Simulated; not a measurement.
# Sm2Al4Si4, PBE: a self-consistent calculation at fixed positions

Program: an electronic-structure code (development build), plane waves with its own PAW datasets. The cell is strained, with displaced atoms. It was generated, and needn't be a real material.

## Input

Lengths are in Å, energies in eV and positions fractional. Keys for the starting density, mixing and convergence are left out.

```yaml
crystal:
  lattice:
    - [6.314932, 3.54512, -0.022609]
    - [-2.166456, 3.651603, -0.004177]
    - [4.225948, -0.069471, 6.778525]
  atoms:
    - { symbol: Sm, position: [0.993967, 0.992198, 0.006746] }
    - { symbol: Sm, position: [0.514845, 0.493909, 0.996937] }
    - { symbol: Al, position: [0.352059, 0.31721, 0.62826] }
    - { symbol: Al, position: [0.85116, 0.821024, 0.633633] }
    - { symbol: Al, position: [0.146075, 0.166015, 0.363043] }
    - { symbol: Al, position: [0.650979, 0.683626, 0.366792] }
    - { symbol: Si, position: [0.034734, 0.642648, 0.260319] }
    - { symbol: Si, position: [0.529188, 0.123115, 0.259868] }
    - { symbol: Si, position: [0.476276, 0.878451, 0.741123] }
    - { symbol: Si, position: [0.974224, 0.363416, 0.735946] }
kpoints:
  mp_grid: { grid: [3, 5, 3], shift: [0.5, 0.5, 0.0] }
magnetization:
  spin_polarized: false
scf:
  occupations: { method: fermi_dirac }
  lower_state_search: "off"
hamiltonian:
  pseudopotentials: { kind: paw }
  xc: pbe
basis:
  ecutwfc: 420
```

## Result

- Free energy: -21177.1130 eV per cell, -2117.7113 eV per atom (its zero depends on the PAW datasets)
- Energy extrapolated to zero smearing: -21176.2984 eV per cell
- Valence electrons: 60
- k-points at the start of the run: 23
- Spin: not polarised

Electrons near each atom are the smooth valence density's integral over a sphere (radii in Å: Sm 1.40, Al 1.40, Si 1.40). The spheres may overlap, only waves up to 11 Å⁻¹ are summed, and the values aren't ionic charges.

| Atom | Electrons |
|---|---|
| Sm 1 | 13.72 |
| Sm 2 | 13.73 |
| Al 3 | 2.13 |
| Al 4 | 2.17 |
| Al 5 | 2.18 |
| Al 6 | 2.13 |
| Si 7 | 3.50 |
| Si 8 | 3.50 |
| Si 9 | 3.46 |
| Si 10 | 3.50 |

Long-wave Fourier components of the smooth valence density, as the integral over the cell of the density times exp(-iG·r), in electrons:

| h k l | d, Å | Re | Im |
|---|---|---|---|
| 0 0 1 | 6.788 | 20.9 | -0.40 |
| 1 0 0 | 6.405 | 0.07 | 1.78 |
| 1 0 1 | 6.372 | -0.24 | 0.89 |
| 0 1 -1 | 4.054 | -0.43 | 0.94 |
| 0 1 0 | 4.049 | 0.49 | 0.21 |
| 1 0 -1 | 3.848 | 0.10 | 2.07 |
| 1 0 2 | 3.826 | -0.02 | 0.02 |
| 1 -1 1 | 3.701 | 14.6 | -1.69 |
| 1 1 0 | 3.624 | 14.9 | 0.44 |
| 2 0 1 | 3.620 | 15.5 | -1.27 |
| 0 0 2 | 3.394 | 13.0 | -0.52 |
| 1 -1 0 | 3.251 | 16.8 | -1.35 |
| 1 -1 2 | 3.247 | 22.6 | -1.78 |
| 1 1 -1 | 3.204 | 16.4 | 0.70 |

This state isn't known to be the ground state. Spin polarisation was switched off, and a magnetic state may lie much lower.
